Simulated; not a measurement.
# P6Sr2, HSE06: a self-consistent calculation at fixed positions

Program: an electronic-structure code (development build), plane waves with its own PAW datasets. The cell is strained, with displaced atoms. It was generated, and needn't be a real material.

## Input

Lengths are in Å, energies in eV and positions fractional. Keys for the starting density, mixing and convergence are left out.

```yaml
crystal:
  lattice:
    - [4.613771, 3.674535, -0.100086]
    - [4.590722, -3.645443, -0.226503]
    - [2.451008, -0.083385, -5.058693]
  atoms:
    - { symbol: P, position: [0.02221, 0.031376, 0.6717] }
    - { symbol: P, position: [0.990465, 0.997184, 0.314261] }
    - { symbol: Sr, position: [0.337215, 0.330664, 0.853887] }
    - { symbol: Sr, position: [0.66567, 0.672494, 0.148066] }
    - { symbol: P, position: [0.397702, 0.895282, 0.660082] }
    - { symbol: P, position: [0.113337, 0.602707, 0.299078] }
    - { symbol: P, position: [0.612206, 0.098201, 0.321879] }
    - { symbol: P, position: [0.885546, 0.388203, 0.694702] }
kpoints:
  mp_grid: { grid: [2, 2, 2], shift: [0, 0, 0] }
magnetization:
  spin_polarized: false
scf:
  occupations: { method: fermi_dirac }
hamiltonian:
  pseudopotentials: { kind: paw }
  xc: hse06
basis:
  ecutwfc: 420
```

## Result

The hybrid ran on the mesh above. Its free energy and density were then corrected to a 3×4×4 mesh, by adding the change that a PBE run showed between the two meshes.

- Free energy: -11634.9386 eV per cell, -1454.3673 eV per atom (its zero depends on the PAW datasets)
- Valence electrons: 50
- k-points at the start of the run: 8
- Spin: not polarised

Electrons near each atom are the smooth valence density's integral over a sphere (radii in Å: P 1.39, Sr 1.40). The spheres may overlap, only waves up to 11 Å⁻¹ are summed, and the values aren't ionic charges.

| Atom | Electrons |
|---|---|
| P 1 | 5.04 |
| P 2 | 4.88 |
| Sr 3 | 8.07 |
| Sr 4 | 8.07 |
| P 5 | 5.06 |
| P 6 | 4.69 |
| P 7 | 5.08 |
| P 8 | 4.85 |

Long-wave Fourier components of the smooth valence density, as its integral over the cell times exp(-iG·r), in electrons:

| h k l | d, Å | Re | Im |
|---|---|---|---|
| 1 0 0 | 5.501 | -0.65 | -0.02 |
| 0 1 0 | 5.383 | 0.20 | -0.62 |
| 0 0 1 | 4.966 | 0.13 | -0.43 |
| 0 1 1 | 4.475 | 3.10 | -0.17 |
| 1 0 1 | 4.368 | 3.40 | -0.04 |
| 1 1 1 | 4.279 | -2.26 | 1.05 |
| 1 1 0 | 4.070 | -3.23 | -0.57 |
| 1 -1 0 | 3.658 | 6.07 | 0.68 |
| 1 0 -1 | 3.248 | -11.2 | 0.24 |
| 0 1 -1 | 3.159 | -12.4 | 0.24 |
| 1 -1 -1 | 2.997 | 6.52 | -0.18 |
| 1 -1 1 | 2.896 | 7.24 | -0.18 |
| 2 1 1 | 2.824 | 4.45 | 0.00 |
| 1 2 1 | 2.819 | 3.99 | -0.14 |

This state isn't known to be the ground state.
